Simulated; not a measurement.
# LuBr2O2, r2SCAN: a self-consistent calculation at fixed positions

Program: an electronic-structure code (development build), plane waves with its own PAW datasets. The cell is a crystal's, with a point defect. It was generated, and needn't be a real material.

## Input

Lengths are in Å, energies in eV and positions fractional. Keys for the starting density, mixing and convergence are left out.

```yaml
crystal:
  lattice:
    - [3.826087, -0.079219, 0.041521]
    - [-0.079219, 3.771776, -0.002459]
    - [0.098883, -0.005857, 8.688817]
  atoms:
    - { symbol: Lu, position: [0.759282, 0.721096, 0.346209] }
    - { symbol: Br, position: [0.315308, 0.249708, 0.193468] }
    - { symbol: Br, position: [0.71643, 0.740858, 0.843295] }
    - { symbol: O, position: [0.78019, 0.279231, 0.480447] }
    - { symbol: O, position: [0.218597, 0.735452, 0.500523] }
kpoints:
  mp_grid: { grid: [5, 5, 2], shift: [0.5, 0.5, 0.0] }
magnetization:
  spin_polarized: false
scf:
  occupations: { method: fermi_dirac }
  lower_state_search: "off"
hamiltonian:
  pseudopotentials: { kind: paw }
  xc: r2scan
basis:
  ecutwfc: 500
```

## Result

- Free energy: -21465.4282 eV per cell, -4293.0856 eV per atom (its zero depends on the PAW datasets)
- Energy extrapolated to zero smearing: -21465.3021 eV per cell
- Valence electrons: 51
- k-points at the start of the run: 26
- Spin: not polarised

Electrons near each atom are the smooth valence density's integral over a sphere (radii in Å: Lu 1.40, Br 1.40, O 0.95). The spheres may overlap, only waves up to 11 Å⁻¹ are summed, and the values aren't ionic charges.

| Atom | Electrons |
|---|---|
| Lu 1 | 22.98 |
| Br 2 | 6.15 |
| Br 3 | 5.69 |
| O 4 | 5.45 |
| O 5 | 5.35 |

Long-wave Fourier components of the smooth valence density, as its integral over the cell times exp(-iG·r), in electrons:

| h k l | d, Å | Re | Im |
|---|---|---|---|
| 0 0 1 | 8.687 | -19.3 | -20.5 |
| 0 0 2 | 4.344 | -2.03 | 21.3 |
| 1 0 0 | 3.823 | 0.56 | 19.4 |
| 0 1 0 | 3.769 | -5.07 | 18.7 |
| 1 0 1 | 3.528 | 6.40 | -10.0 |
| 1 0 -1 | 3.471 | -13.2 | -9.55 |
| 0 1 -1 | 3.459 | -4.93 | -12.4 |
| 0 1 1 | 3.457 | 11.2 | -7.01 |
| 1 0 2 | 2.902 | -18.4 | -3.71 |
| 0 0 3 | 2.896 | 3.58 | -3.71 |
| 0 1 -2 | 2.848 | 18.3 | -1.41 |
| 0 1 2 | 2.846 | -18.3 | -7.72 |
| 1 0 -2 | 2.839 | 22.7 | -6.38 |
| 1 -1 0 | 2.742 | 12.1 | -4.87 |

This state isn't known to be the ground state.
